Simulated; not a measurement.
# NbO3K, r2SCANh: a self-consistent calculation at fixed positions

Program: an electronic-structure code (development build), plane waves with its own PAW datasets. The cell is strained, with displaced atoms. It was generated, and needn't be a real material.

## Input

Lengths are in Å, energies in eV and positions fractional. Keys for the starting density, mixing and convergence are left out.

```yaml
crystal:
  lattice:
    - [3.885076, -0.009598, 0.019458]
    - [-0.009598, 3.873292, -0.027578]
    - [0.019784, -0.02804, 3.966741]
  atoms:
    - { symbol: Nb, position: [0.504767, 0.478627, 0.500434] }
    - { symbol: O, position: [0.491616, 0.525741, 0.02435] }
    - { symbol: K, position: [0.022515, 0.975045, 0.013993] }
    - { symbol: O, position: [0.50641, 0.023453, 0.56556] }
    - { symbol: O, position: [0.998714, 0.504913, 0.520438] }
kpoints:
  mp_grid: { grid: [3, 3, 3], shift: [0, 0, 0] }
magnetization:
  spin_polarized: false
scf:
  occupations: { method: gaussian, width: 0.0655 }
hamiltonian:
  pseudopotentials: { kind: paw }
  xc: r2scanh
basis:
  ecutwfc: 500
```

## Result

The hybrid ran on the mesh above. Its free energy and density were then corrected to a 5×5×5 mesh, by adding the change that an r2SCAN run showed between the two meshes.

- Free energy: -7816.5533 eV per cell, -1563.3107 eV per atom (its zero depends on the PAW datasets)
- Valence electrons: 40
- k-points at the start of the run: 14
- Spin: not polarised

Electrons near each atom are the smooth valence density's integral over a sphere (radii in Å: Nb 1.40, O 0.95, K 1.40). The spheres may overlap, only waves up to 11 Å⁻¹ are summed, and the values aren't ionic charges.

| Atom | Electrons |
|---|---|
| Nb 1 | 12.39 |
| O 2 | 5.84 |
| K 3 | 7.98 |
| O 4 | 5.90 |
| O 5 | 5.87 |

Long-wave Fourier components of the smooth valence density, as the integral over the cell of the density times exp(-iG·r), in electrons:

| h k l | d, Å | Re | Im |
|---|---|---|---|
| 0 0 1 | 3.966 | -6.92 | 1.41 |
| 1 0 0 | 3.885 | -7.27 | -0.64 |
| 0 1 0 | 3.873 | -7.25 | 0.06 |
| 0 1 -1 | 2.791 | 6.36 | 1.31 |
| 1 0 1 | 2.789 | 5.92 | -2.18 |
| 1 0 -1 | 2.762 | 6.18 | -0.35 |
| 0 1 1 | 2.752 | 7.10 | 4.09 |
| 1 -1 0 | 2.749 | 5.96 | -2.09 |
| 1 1 0 | 2.736 | 6.30 | 1.15 |
| 1 -1 1 | 2.278 | 9.47 | -1.77 |
| 1 1 -1 | 2.255 | 9.63 | 1.20 |
| 1 1 1 | 2.249 | 8.93 | -4.23 |
| 1 -1 -1 | 2.242 | 8.89 | 3.67 |
| 0 0 2 | 1.983 | 14.5 | -4.49 |

This state isn't known to be the ground state.
